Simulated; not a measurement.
# C2CuRb, r2SCAN: a self-consistent calculation at fixed positions

Program: an electronic-structure code (development build), plane waves with its own PAW datasets. The cell is strained, with displaced atoms. It was generated, and needn't be a real material.

## Input

Lengths are in Å, energies in eV and positions fractional. Keys for the starting density, mixing and convergence are left out.

```yaml
crystal:
  lattice:
    - [4.468975, -0.050702, 0.062552]
    - [-0.050702, 4.525157, 0.024227]
    - [0.068957, 0.026707, 4.805855]
  atoms:
    - { symbol: C, position: [0.975344, 0.987165, 0.365415] }
    - { symbol: C, position: [0.992302, 0.993223, 0.61072] }
    - { symbol: Cu, position: [0.992088, 0.997949, 0.985642] }
    - { symbol: Rb, position: [0.529712, 0.529396, 0.500347] }
kpoints:
  mp_grid: { grid: [4, 4, 4], shift: [0.0, 0.0, 0.5] }
magnetization:
  spin_polarized: false
scf:
  occupations: { method: fermi_dirac }
  lower_state_search: "off"
hamiltonian:
  pseudopotentials: { kind: paw }
  xc: r2scan
basis:
  ecutwfc: 500
```

## Result

- Free energy: -10411.3349 eV per cell, -2602.8337 eV per atom (its zero depends on the PAW datasets)
- Energy extrapolated to zero smearing: -10411.3349 eV per cell
- Valence electrons: 36
- k-points at the start of the run: 32
- Spin: not polarised

Electrons near each atom are the smooth valence density's integral over a sphere (radii in Å: C 1.06, Cu 1.40, Rb 1.40). The spheres may overlap, only waves up to 11 Å⁻¹ are summed, and the values aren't ionic charges.

| Atom | Electrons |
|---|---|
| C 1 | 4.53 |
| C 2 | 4.55 |
| Cu 3 | 19.10 |
| Rb 4 | 7.47 |

Long-wave Fourier components of the smooth valence density, as its integral over the cell times exp(-iG·r), in electrons:

| h k l | d, Å | Re | Im |
|---|---|---|---|
| 0 0 1 | 4.804 | 5.66 | 1.18 |
| 0 1 0 | 4.524 | 17.2 | 1.74 |
| 1 0 0 | 4.467 | 17.2 | 2.61 |
| 1 0 1 | 3.319 | 16.2 | 0.63 |
| 0 1 1 | 3.312 | 16.1 | 0.20 |
| 0 1 -1 | 3.275 | 15.9 | -1.94 |
| 1 0 -1 | 3.226 | 15.7 | -1.53 |
| 1 -1 0 | 3.215 | 24.6 | 0.75 |
| 1 1 0 | 3.143 | 23.8 | 0.17 |
| 1 -1 1 | 2.688 | 7.25 | 1.44 |
| 1 1 1 | 2.664 | 7.63 | 2.74 |
| 1 -1 -1 | 2.657 | 7.15 | -0.63 |
| 1 1 -1 | 2.597 | 7.36 | 0.57 |
| 0 0 2 | 2.402 | 15.8 | 2.33 |

This state isn't known to be the ground state.
